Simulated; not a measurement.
# Y2FO2, r2SCAN: a self-consistent calculation at fixed positions

Program: an electronic-structure code (development build), plane waves with its own PAW datasets. The cell is a crystal's, with a point defect. It was generated, and needn't be a real material.

## Input

Lengths are in Å, energies in eV and positions fractional. Keys for the starting density, mixing and convergence are left out.

```yaml
crystal:
  lattice:
    - [3.845061, -0.032389, -0.022739]
    - [-1.95058, 3.413118, 0.013402]
    - [-1.96959, 1.152394, 6.532877]
  atoms:
    - { symbol: "Y", position: [0.315798, 0.684322, 0.801348] }
    - { symbol: "Y", position: [0.722154, 0.334336, 0.281013] }
    - { symbol: F, position: [0.608932, 0.360746, 0.885201] }
    - { symbol: O, position: [0.195257, 0.90859, 0.349424] }
    - { symbol: O, position: [0.916239, 0.264132, 0.640039] }
kpoints:
  mp_grid: { grid: [6, 5, 3], shift: [0.5, 0.5, 0.5] }
magnetization:
  spin_polarized: false
scf:
  occupations: { method: fermi_dirac }
  lower_state_search: "off"
hamiltonian:
  pseudopotentials: { kind: paw }
  xc: r2scan
basis:
  ecutwfc: 500
```

## Result

- Free energy: -9673.3207 eV per cell, -1934.6641 eV per atom (its zero depends on the PAW datasets)
- Energy extrapolated to zero smearing: -9673.2803 eV per cell
- Valence electrons: 41
- k-points at the start of the run: 45
- Spin: not polarised

Electrons near each atom are the smooth valence density's integral over a sphere (radii in Å: Y 1.40, F 0.96, O 0.95). The spheres may overlap, only waves up to 11 Å⁻¹ are summed, and the values aren't ionic charges.

| Atom | Electrons |
|---|---|
| Y 1 | 9.25 |
| Y 2 | 9.17 |
| F 3 | 6.83 |
| O 4 | 5.76 |
| O 5 | 5.75 |

Long-wave Fourier components of the smooth valence density, as its integral over the cell times exp(-iG·r), in electrons:

| h k l | d, Å | Re | Im |
|---|---|---|---|
| 0 0 1 | 6.521 | -1.02 | 3.82 |
| 0 1 0 | 3.346 | -5.38 | -6.36 |
| 1 -1 -1 | 3.327 | 13.1 | -1.31 |
| 1 0 0 | 3.270 | -1.95 | 1.81 |
| 0 0 2 | 3.260 | -11.7 | 11.0 |
| 0 1 1 | 3.210 | -5.94 | -4.47 |
| 1 -1 0 | 3.176 | -11.9 | -5.81 |
| 1 0 -1 | 3.155 | -9.73 | 3.27 |
| 1 -1 -2 | 2.789 | -4.97 | 1.92 |
| 0 1 -1 | 2.788 | -4.33 | 5.59 |
| 1 0 1 | 2.736 | -5.28 | -0.82 |
| 0 1 2 | 2.566 | -1.27 | -1.50 |
| 1 0 -2 | 2.544 | -2.80 | 7.80 |
| 1 -1 1 | 2.540 | -6.45 | -2.48 |

This state isn't known to be the ground state.
